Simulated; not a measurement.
# Pt4Zr4Ge4, PBE: a self-consistent calculation at fixed positions

Program: an electronic-structure code (development build), plane waves with its own PAW datasets. The cell is strained, with displaced atoms. It was generated, and needn't be a real material.

## Input

Lengths are in Å, energies in eV and positions fractional. Keys for the starting density, mixing and convergence are left out.

```yaml
crystal:
  lattice:
    - [6.74251, -0.128169, -0.071804]
    - [-0.076523, 3.84104, 0.007026]
    - [-0.082661, 0.013547, 7.798887]
  atoms:
    - { symbol: Pt, position: [0.133613, 0.104318, 0.067431] }
    - { symbol: Pt, position: [0.347341, 0.723033, 0.569143] }
    - { symbol: Pt, position: [0.634472, 0.230714, 0.409343] }
    - { symbol: Pt, position: [0.803747, 0.763947, 0.918949] }
    - { symbol: Zr, position: [0.988283, 0.256491, 0.6915] }
    - { symbol: Zr, position: [0.450722, 0.872688, 0.153574] }
    - { symbol: Zr, position: [0.540179, 0.185011, 0.837139] }
    - { symbol: Zr, position: [0.998411, 0.735649, 0.32598] }
    - { symbol: Ge, position: [0.245146, 0.218035, 0.405774] }
    - { symbol: Ge, position: [0.234802, 0.722495, 0.890191] }
    - { symbol: Ge, position: [0.803217, 0.284319, 0.125092] }
    - { symbol: Ge, position: [0.748085, 0.717993, 0.588004] }
kpoints:
  mp_grid: { grid: [3, 5, 3], shift: [0.5, 0.0, 0.5] }
magnetization:
  spin_polarized: false
scf:
  occupations: { method: fermi_dirac }
  lower_state_search: "off"
hamiltonian:
  pseudopotentials: { kind: paw }
  xc: pbe
basis:
  ecutwfc: 420
```

## Result

- Free energy: -84013.5185 eV per cell, -7001.1265 eV per atom (its zero depends on the PAW datasets)
- Energy extrapolated to zero smearing: -84013.4321 eV per cell
- Valence electrons: 176
- k-points at the start of the run: 23
- Spin: not polarised

Electrons near each atom are the smooth valence density's integral over a sphere (radii in Å: Pt 1.40, Zr 1.40, Ge 1.40). The spheres may overlap, only waves up to 11 Å⁻¹ are summed, and the values aren't ionic charges.

| Atom | Electrons |
|---|---|
| Pt 1 | 17.58 |
| Pt 2 | 17.18 |
| Pt 3 | 17.21 |
| Pt 4 | 17.35 |
| Zr 5 | 10.13 |
| Zr 6 | 10.36 |
| Zr 7 | 10.23 |
| Zr 8 | 10.33 |
| Ge 9 | 13.62 |
| Ge 10 | 13.71 |
| Ge 11 | 13.59 |
| Ge 12 | 13.51 |

Long-wave Fourier components of the smooth valence density, as the integral over the cell of the density times exp(-iG·r), in electrons:

| h k l | d, Å | Re | Im |
|---|---|---|---|
| 0 0 1 | 7.798 | 0.79 | -1.23 |
| 1 0 0 | 6.737 | 2.56 | 1.73 |
| 1 0 -1 | 5.152 | 18.4 | 4.06 |
| 1 0 1 | 5.045 | 13.5 | -0.59 |
| 0 0 2 | 3.899 | 24.7 | 4.21 |
| 0 1 0 | 3.839 | 14.0 | 3.59 |
| 0 1 1 | 3.448 | -11.5 | -5.85 |
| 0 1 -1 | 3.440 | 35.5 | 10.8 |
| 1 0 -2 | 3.406 | -7.24 | 1.15 |
| 1 -1 0 | 3.393 | -6.83 | -7.50 |
| 2 0 0 | 3.369 | -30.3 | 0.25 |
| 1 0 2 | 3.344 | -0.24 | -9.67 |
| 1 1 0 | 3.281 | 2.89 | -9.63 |
| 1 -1 -1 | 3.126 | 9.73 | -5.76 |

This state isn't known to be the ground state.
